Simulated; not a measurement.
# K2H8Al2, BLYP: a self-consistent calculation at fixed positions

Program: an electronic-structure code (development build), plane waves with its own PAW datasets. The cell is strained, with displaced atoms. It was generated, and needn't be a real material.

## Input

Lengths are in Å, energies in eV and positions fractional. Keys for the starting density, mixing and convergence are left out.

```yaml
crystal:
  lattice:
    - [-0.020838, 5.595984, 0.044821]
    - [5.561357, -0.020838, -0.010345]
    - [2.782293, 2.735435, -6.426991]
  atoms:
    - { symbol: K, position: [0.376603, 0.130009, 0.737253] }
    - { symbol: K, position: [0.616887, 0.837076, 0.258411] }
    - { symbol: H, position: [0.898999, 0.803923, 0.91047] }
    - { symbol: H, position: [0.303101, 0.219158, 0.416559] }
    - { symbol: H, position: [0.684748, 0.282912, 0.91631] }
    - { symbol: H, position: [0.800552, 0.388848, 0.424399] }
    - { symbol: H, position: [0.115115, 0.219477, 0.082787] }
    - { symbol: H, position: [0.694663, 0.798903, 0.574198] }
    - { symbol: H, position: [0.309862, 0.715327, 0.081416] }
    - { symbol: H, position: [0.235098, 0.599039, 0.577874] }
    - { symbol: Al, position: [0.90453, 0.627084, 0.746643] }
    - { symbol: Al, position: [0.132874, 0.367598, 0.251286] }
kpoints:
  mp_grid: { grid: [4, 4, 3], shift: [0.0, 0.5, 0.5] }
magnetization:
  spin_polarized: false
scf:
  occupations: { method: gaussian, width: 0.1138 }
  lower_state_search: "off"
hamiltonian:
  pseudopotentials: { kind: paw }
  xc: blyp
total_charge: -1
basis:
  ecutwfc: 420
```

## Result

- Free energy: -4292.7937 eV per cell, -357.7328 eV per atom (its zero depends on the PAW datasets)
- Energy extrapolated to zero smearing: -4292.7713 eV per cell
- Valence electrons: 33
- k-points at the start of the run: 24
- Spin: not polarised

Electrons near each atom are the smooth valence density's integral over a sphere (radii in Å: K 1.40, H 0.66, Al 1.40). The spheres may overlap, only waves up to 11 Å⁻¹ are summed, and the values aren't ionic charges.

| Atom | Electrons |
|---|---|
| K 1 | 7.86 |
| K 2 | 7.87 |
| H 3 | 0.65 |
| H 4 | 0.66 |
| H 5 | 0.63 |
| H 6 | 0.65 |
| H 7 | 0.66 |
| H 8 | 0.62 |
| H 9 | 0.64 |
| H 10 | 0.65 |
| Al 11 | 1.91 |
| Al 12 | 2.01 |

Long-wave Fourier components of the smooth valence density, as its integral over the cell times exp(-iG·r), in electrons:

| h k l | d, Å | Re | Im |
|---|---|---|---|
| 0 0 1 | 6.444 | -1.17 | 0.04 |
| 1 0 0 | 5.163 | -7.34 | -0.56 |
| 0 1 1 | 5.113 | 7.76 | 1.23 |
| 1 0 1 | 5.103 | 7.46 | 0.47 |
| 0 1 0 | 5.099 | 5.26 | 0.77 |
| 1 -1 0 | 3.959 | 1.30 | 0.26 |
| 1 1 1 | 3.930 | -1.24 | 0.13 |
| 1 0 -1 | 3.434 | -4.09 | -0.20 |
| 0 1 2 | 3.406 | -5.03 | -0.92 |
| 1 -1 -1 | 3.394 | -12.7 | 0.96 |
| 0 1 -1 | 3.394 | -6.01 | -0.93 |
| 1 0 2 | 3.381 | 3.81 | 0.63 |
| 1 1 0 | 3.368 | -12.2 | -1.02 |
| 1 -1 1 | 3.352 | 12.1 | -1.14 |

This state isn't known to be the ground state.
